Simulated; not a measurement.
# NiI2, PBE: a self-consistent calculation at fixed positions

Program: an electronic-structure code (development build), plane waves with its own PAW datasets. The cell matches entry 1010056 of the Crystallography Open Database, at 1.042 times its volume per atom.

## Input

Lengths are in Å, energies in eV and positions fractional. Keys for the starting density, mixing and convergence are left out.

```yaml
crystal:
  lattice:
    - [3.949223, 0.0, 0.0]
    - [-1.974612, 3.420129, 0.0]
    - [-1.974612, 1.140043, 6.634422]
  atoms:
    - { symbol: Ni, position: [0.0, 0.0, 0.0] }
    - { symbol: I, position: [0.25, 0.75, 0.75] }
    - { symbol: I, position: [0.75, 0.25, 0.25] }
kpoints:
  mp_grid: { grid: [5, 5, 3], shift: [0.5, 0.5, 0.5] }
magnetization:
  spin_polarized: false
scf:
  occupations: { method: gaussian, width: 0.106 }
  lower_state_search: "off"
hamiltonian:
  pseudopotentials: { kind: paw }
  xc: pbe
basis:
  ecutwfc: 420
```

## Result

- Free energy: -20865.3873 eV per cell, -6955.1291 eV per atom (its zero depends on the PAW datasets)
- Energy extrapolated to zero smearing: -20865.3668 eV per cell
- Valence electrons: 52
- k-points at the start of the run: 24
- Spin: not polarised

Electrons near each atom are the smooth valence density's integral over a sphere (radii in Å: Ni 1.38, I 1.40). The spheres may overlap, only waves up to 11 Å⁻¹ are summed, and the values aren't ionic charges.

| Atom | Electrons |
|---|---|
| Ni 1 | 17.16 |
| I 2 | 15.02 |
| I 3 | 15.02 |

Long-wave Fourier components of the smooth valence density, as its integral over the cell times exp(-iG·r), in electrons:

| h k l | d, Å | Re | Im |
|---|---|---|---|
| 0 0 1 | 6.634 | 16.8 | 0.00 |
| 1 -1 -1 | 3.371 | 14.3 | 0.00 |
| 0 1 0 | 3.371 | 14.3 | 0.00 |
| 1 0 0 | 3.371 | 14.3 | 0.00 |
| 0 0 2 | 3.317 | -7.67 | 0.00 |
| 1 -1 0 | 3.234 | -7.43 | 0.00 |
| 0 1 1 | 3.234 | -7.42 | 0.00 |
| 1 0 -1 | 3.234 | -7.42 | 0.00 |
| 1 -1 -2 | 2.818 | 32.2 | 0.00 |
| 0 1 -1 | 2.818 | 32.2 | 0.00 |
| 1 0 1 | 2.818 | 32.2 | 0.00 |
| 0 1 2 | 2.594 | 12.5 | 0.00 |
| 1 0 -2 | 2.594 | 12.5 | 0.00 |
| 1 -1 1 | 2.594 | 12.5 | 0.00 |

This state isn't known to be the ground state.
